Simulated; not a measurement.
# Lu2Be, PBE: a self-consistent calculation at fixed positions

Program: an electronic-structure code (development build), plane waves with its own PAW datasets. The cell is a known structure type with other elements put in, at an estimated volume. It was generated, and needn't be a real material.

## Input

Lengths are in Å, energies in eV and positions fractional. Keys for the starting density, mixing and convergence are left out.

```yaml
crystal:
  lattice:
    - [0.0, 2.922912, 0.0]
    - [2.922912, 0.0, 0.0]
    - [1.461456, 1.461456, -6.845634]
  atoms:
    - { symbol: Lu, position: [0.324, 0.324, 0.352] }
    - { symbol: Lu, position: [0.676, 0.676, 0.648] }
    - { symbol: Be, position: [0.0, 0.0, 0.0] }
kpoints:
  mp_grid: { grid: [6, 6, 3], shift: [0.5, 0.5, 0.0] }
magnetization:
  spin_polarized: false
scf:
  occupations: { method: fermi_dirac }
  lower_state_search: "off"
hamiltonian:
  pseudopotentials: { kind: paw }
  xc: pbe
basis:
  ecutwfc: 420
```

## Result

- Free energy: -29555.0530 eV per cell, -9851.6843 eV per atom (its zero depends on the PAW datasets)
- Energy extrapolated to zero smearing: -29555.0055 eV per cell
- Valence electrons: 52
- k-points at the start of the run: 33
- Spin: not polarised

Electrons near each atom are the smooth valence density's integral over a sphere (radii in Å: Lu 1.40, Be 1.31). The spheres may overlap, only waves up to 11 Å⁻¹ are summed, and the values aren't ionic charges.

| Atom | Electrons |
|---|---|
| Lu 1 | 23.36 |
| Lu 2 | 23.36 |
| Be 3 | 1.37 |

Long-wave Fourier components of the smooth valence density, as its integral over the cell times exp(-iG·r), in electrons:

| h k l | d, Å | Re | Im |
|---|---|---|---|
| 0 0 1 | 6.846 | -25.9 | 0.00 |
| 0 0 2 | 3.423 | -9.70 | 0.00 |
| 0 1 0 | 2.858 | -14.5 | 0.00 |
| 0 1 1 | 2.858 | -14.5 | 0.00 |
| 1 0 0 | 2.858 | -14.5 | 0.00 |
| 1 0 1 | 2.858 | -14.5 | 0.00 |
| 0 1 2 | 2.461 | 29.8 | 0.00 |
| 0 1 -1 | 2.461 | 29.8 | 0.00 |
| 1 0 2 | 2.461 | 29.8 | 0.00 |
| 1 0 -1 | 2.461 | 29.8 | 0.00 |
| 0 0 3 | 2.282 | 26.7 | 0.00 |
| 1 1 1 | 2.067 | 26.0 | 0.00 |
| 1 -1 0 | 2.067 | 25.9 | 0.00 |
| 0 1 3 | 1.998 | -18.3 | 0.00 |

This state isn't known to be the ground state.
